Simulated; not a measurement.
# Cu2Re6, a composed functional: a self-consistent calculation at fixed positions

Program: an electronic-structure code (development build), plane waves with its own PAW datasets. The cell is a known structure type with other elements put in, at an estimated volume. It was generated, and needn't be a real material.

## Input

Lengths are in Å, energies in eV and positions fractional. Keys for the starting density, mixing and convergence are left out.

```yaml
crystal:
  lattice:
    - [4.74877, 0.0, 0.0]
    - [0.0, 4.74877, 0.0]
    - [0.0, 0.0, 4.74877]
  atoms:
    - { symbol: Cu, position: [0.0, 0.0, 0.0] }
    - { symbol: Cu, position: [0.5, 0.5, 0.5] }
    - { symbol: Re, position: [0.25, 0.0, 0.5] }
    - { symbol: Re, position: [0.5, 0.75, 0.0] }
    - { symbol: Re, position: [0.75, 0.0, 0.5] }
    - { symbol: Re, position: [0.5, 0.25, 0.0] }
    - { symbol: Re, position: [0.0, 0.5, 0.75] }
    - { symbol: Re, position: [0.0, 0.5, 0.25] }
kpoints:
  mp_grid: { grid: [2, 2, 2], shift: [0, 0, 0] }
magnetization:
  spin_polarized: false
scf:
  occupations: { method: fermi_dirac }
hamiltonian:
  pseudopotentials: { kind: paw }
  xc:
    exchange: pbe
    correlation: pbe
    exx: { coeff: 0.272, omega: 0.266 }
basis:
  ecutwfc: 420
```

## Result

The hybrid ran on the mesh above. Its free energy and density were then corrected to a 4×4×4 mesh, by adding the change that a PBE run showed between the two meshes.

- Free energy: -78461.5477 eV per cell, -9807.6935 eV per atom (its zero depends on the PAW datasets)
- Valence electrons: 128
- k-points at the start of the run: 4
- Spin: not polarised

Electrons near each atom are the smooth valence density's integral over a sphere (radii in Å: Cu 1.40, Re 1.40). The spheres may overlap, only waves up to 11 Å⁻¹ are summed, and the values aren't ionic charges.

| Atom | Electrons |
|---|---|
| Cu 1 | 19.38 |
| Cu 2 | 19.38 |
| Re 3 | 14.12 |
| Re 4 | 14.12 |
| Re 5 | 14.12 |
| Re 6 | 14.12 |
| Re 7 | 14.12 |
| Re 8 | 14.12 |

Long-wave Fourier components of the smooth valence density, as its integral over the cell times exp(-iG·r), in electrons:

| h k l | d, Å | Re | Im |
|---|---|---|---|
| 0 1 1 | 3.358 | 12.3 | 0.00 |
| 0 1 -1 | 3.358 | 12.3 | 0.00 |
| 1 0 1 | 3.358 | 12.3 | 0.00 |
| 1 0 -1 | 3.358 | 12.3 | 0.00 |
| 1 1 0 | 3.358 | 12.3 | 0.00 |
| 1 -1 0 | 3.358 | 12.3 | 0.00 |
| 0 0 2 | 2.374 | 37.9 | 0.00 |
| 0 2 0 | 2.374 | 37.9 | 0.00 |
| 2 0 0 | 2.374 | 37.9 | 0.00 |
| 0 1 2 | 2.124 | 20.0 | 0.00 |
| 0 1 -2 | 2.124 | 20.0 | 0.00 |
| 0 2 1 | 2.124 | -20.0 | 0.00 |
| 0 2 -1 | 2.124 | -20.0 | 0.00 |
| 1 0 2 | 2.124 | -20.0 | 0.00 |

This state isn't known to be the ground state.
